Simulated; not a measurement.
# SO4Zn, r2SCAN: a self-consistent calculation at fixed positions

Program: an electronic-structure code (development build), plane waves with its own PAW datasets. The cell is strained, with displaced atoms. It was generated, and needn't be a real material.

## Input

Lengths are in Å, energies in eV and positions fractional. Keys for the starting density, mixing and convergence are left out.

```yaml
crystal:
  lattice:
    - [0.070699, 3.617562, 3.704608]
    - [3.642357, -0.034064, 3.80937]
    - [3.581227, 3.661195, 0.027066]
  atoms:
    - { symbol: S, position: [0.970869, 0.034862, 0.983957] }
    - { symbol: O, position: [0.876772, 0.852208, 0.909996] }
    - { symbol: O, position: [0.882914, 0.892188, 0.336571] }
    - { symbol: O, position: [0.375601, 0.857745, 0.870482] }
    - { symbol: O, position: [0.884182, 0.343099, 0.877181] }
    - { symbol: Zn, position: [0.747743, 0.751851, 0.750432] }
kpoints:
  mp_grid: { grid: [4, 4, 4], shift: [0.0, 0.0, 0.5] }
magnetization:
  spin_polarized: false
scf:
  occupations: { method: fermi_dirac }
  lower_state_search: "off"
hamiltonian:
  pseudopotentials: { kind: paw }
  xc: r2scan
basis:
  ecutwfc: 500
```

## Result

- Free energy: -6499.5936 eV per cell, -1083.2656 eV per atom (its zero depends on the PAW datasets)
- Energy extrapolated to zero smearing: -6499.5936 eV per cell
- Valence electrons: 42
- k-points at the start of the run: 32
- Spin: not polarised

Electrons near each atom are the smooth valence density's integral over a sphere (radii in Å: S 1.32, O 0.95, Zn 1.40). The spheres may overlap, only waves up to 11 Å⁻¹ are summed, and the values aren't ionic charges.

| Atom | Electrons |
|---|---|
| S 1 | 9.82 |
| O 2 | 6.06 |
| O 3 | 6.06 |
| O 4 | 6.02 |
| O 5 | 6.26 |
| Zn 6 | 14.59 |

Long-wave Fourier components of the smooth valence density, as the integral over the cell of the density times exp(-iG·r), in electrons:

| h k l | d, Å | Re | Im |
|---|---|---|---|
| 0 1 0 | 4.298 | 11.3 | 16.4 |
| 1 1 1 | 4.247 | 12.4 | -15.2 |
| 0 0 1 | 4.204 | 12.5 | 15.7 |
| 1 0 0 | 4.139 | 10.9 | 17.0 |
| 1 1 0 | 3.741 | -4.83 | -0.13 |
| 1 0 1 | 3.656 | -3.73 | 0.49 |
| 0 1 1 | 3.575 | -4.97 | -0.03 |
| 0 1 -1 | 2.643 | 9.43 | 1.69 |
| 1 2 1 | 2.632 | 9.47 | -1.10 |
| 2 1 1 | 2.587 | 9.29 | 0.82 |
| 1 1 2 | 2.560 | 9.53 | 1.28 |
| 1 -1 0 | 2.552 | 9.12 | 2.00 |
| 1 0 -1 | 2.539 | 9.21 | 2.21 |
| 1 2 0 | 2.277 | -4.14 | -2.94 |

This state isn't known to be the ground state.
